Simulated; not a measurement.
# Rh2Ge2, r2SCAN: a self-consistent calculation at fixed positions

Program: an electronic-structure code (development build), plane waves with its own PAW datasets. The cell is a known structure type with other elements put in, at an estimated volume. It was generated, and needn't be a real material.

## Input

Lengths are in Å, energies in eV and positions fractional. Keys for the starting density, mixing and convergence are left out.

```yaml
crystal:
  lattice:
    - [3.13528679, 3.13528679, 0.0]
    - [3.13528679, -3.13528679, 0.0]
    - [0.0, 0.0, 3.13528679]
  atoms:
    - { symbol: Rh, position: [0.0, 0.5, 0.5], spin: 1.0 }
    - { symbol: Rh, position: [0.5, 0.0, 0.5], spin: 1.0 }
    - { symbol: Ge, position: [0.0, 0.0, 0.0] }
    - { symbol: Ge, position: [0.5, 0.5, 0.0] }
kpoints:
  mp_grid: { grid: [4, 4, 6], shift: [0.0, 0.0, 0.5] }
magnetization:
  spin_polarized: true
scf:
  occupations: { method: fermi_dirac }
hamiltonian:
  pseudopotentials: { kind: paw }
  xc: r2scan
basis:
  ecutwfc: 500
```

## Result

- Free energy: -21437.1636 eV per cell, -5359.2909 eV per atom (its zero depends on the PAW datasets)
- Energy extrapolated to zero smearing: -21437.1162 eV per cell
- Valence electrons: 62
- k-points at the start of the run: 18
- Spin: collinear
- Total spin moment of the cell: about 1.2 μB

Electrons near each atom are the smooth valence density's integral over a sphere (radii in Å: Rh 1.40, Ge 1.40). The spheres may overlap, only waves up to 11 Å⁻¹ are summed, and the values aren't ionic charges. The spin moments are the program's own, from other spheres that don't overlap.

| Atom | Electrons | Spin moment, μB |
|---|---|---|
| Rh 1 | 16.25 | 0.51 |
| Rh 2 | 16.25 | 0.51 |
| Ge 3 | 13.08 | 0.04 |
| Ge 4 | 13.08 | 0.04 |

Long-wave Fourier components of the smooth valence density, as its integral over the cell times exp(-iG·r), in electrons:

| h k l | d, Å | Re | Im |
|---|---|---|---|
| 0 0 1 | 3.135 | -2.52 | 0.00 |
| 1 1 0 | 3.135 | -2.51 | 0.00 |
| 1 -1 0 | 3.135 | -2.51 | 0.00 |
| 0 2 0 | 2.217 | 31.2 | 0.00 |
| 1 1 1 | 2.217 | 31.2 | 0.00 |
| 1 1 -1 | 2.217 | 31.2 | 0.00 |
| 1 -1 1 | 2.217 | 31.2 | 0.00 |
| 1 -1 -1 | 2.217 | 31.2 | 0.00 |
| 2 0 0 | 2.217 | 31.2 | 0.00 |
| 0 2 1 | 1.810 | 2.11 | 0.00 |
| 0 2 -1 | 1.810 | 2.11 | 0.00 |
| 2 0 1 | 1.810 | 2.11 | 0.00 |
| 2 0 -1 | 1.810 | 2.11 | 0.00 |
| 0 0 2 | 1.568 | 20.2 | 0.00 |

This state isn't known to be the ground state.
